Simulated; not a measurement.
# CsTeAg5Se2, r2SCAN: a self-consistent calculation at fixed positions

Program: an electronic-structure code (development build), plane waves with its own PAW datasets. The cell is a known structure type with other elements put in, then strained and with its atoms displaced. It was generated, and needn't be a real material.

## Input

Lengths are in Å, energies in eV and positions fractional. Keys for the starting density, mixing and convergence are left out.

```yaml
crystal:
  lattice:
    - [4.469257, -0.035438, 0.036861]
    - [-0.035438, 4.288504, -0.140644]
    - [0.096595, -0.368557, 11.332428]
  atoms:
    - { symbol: Cs, position: [0.419224, 0.554839, 0.486085] }
    - { symbol: Te, position: [0.548236, 0.552843, 0.012859] }
    - { symbol: Ag, position: [0.968317, 0.922587, 0.007789] }
    - { symbol: Ag, position: [0.057488, 0.477822, 0.194663] }
    - { symbol: Ag, position: [0.469601, 0.9632, 0.196303] }
    - { symbol: Ag, position: [0.057401, 0.429485, 0.80146] }
    - { symbol: Ag, position: [0.495741, 0.989745, 0.820374] }
    - { symbol: Se, position: [0.020436, 0.991101, 0.304518] }
    - { symbol: Se, position: [0.012128, 0.940213, 0.672204] }
kpoints:
  mp_grid: { grid: [4, 4, 2], shift: [0.5, 0.5, 0.5] }
magnetization:
  spin_polarized: false
scf:
  occupations: { method: fermi_dirac }
  lower_state_search: "off"
hamiltonian:
  pseudopotentials: { kind: paw }
  xc: r2scan
basis:
  ecutwfc: 500
```

## Result

- Free energy: -61658.6969 eV per cell, -6850.9663 eV per atom (its zero depends on the PAW datasets)
- Energy extrapolated to zero smearing: -61658.6966 eV per cell
- Valence electrons: 152
- k-points at the start of the run: 16
- Spin: not polarised

Electrons near each atom are the smooth valence density's integral over a sphere (radii in Å: Cs 1.40, Te 1.40, Ag 1.40, Se 1.40). The spheres may overlap, only waves up to 11 Å⁻¹ are summed, and the values aren't ionic charges.

| Atom | Electrons |
|---|---|
| Cs 1 | 6.71 |
| Te 2 | 14.26 |
| Ag 3 | 18.13 |
| Ag 4 | 18.22 |
| Ag 5 | 18.26 |
| Ag 6 | 18.06 |
| Ag 7 | 17.99 |
| Se 8 | 15.33 |
| Se 9 | 15.08 |

Long-wave Fourier components of the smooth valence density, as its integral over the cell times exp(-iG·r), in electrons:

| h k l | d, Å | Re | Im |
|---|---|---|---|
| 0 0 1 | 11.313 | 39.0 | -4.31 |
| 0 0 2 | 5.657 | -32.7 | -3.65 |
| 1 0 0 | 4.468 | 23.7 | -12.9 |
| 0 1 0 | 4.281 | 23.9 | 14.1 |
| 1 0 1 | 4.179 | -7.48 | 5.61 |
| 1 0 -1 | 4.133 | -1.91 | 4.92 |
| 0 1 -1 | 4.093 | -5.22 | 5.57 |
| 0 1 1 | 3.921 | 2.32 | 5.49 |
| 0 0 3 | 3.771 | -6.81 | 2.49 |
| 1 0 2 | 3.534 | -16.9 | 10.4 |
| 0 1 -2 | 3.526 | -23.4 | 9.82 |
| 1 0 -2 | 3.479 | -16.2 | 21.1 |
| 0 1 2 | 3.312 | -7.04 | 12.6 |
| 1 -1 0 | 3.115 | -1.04 | 8.68 |

This state isn't known to be the ground state.
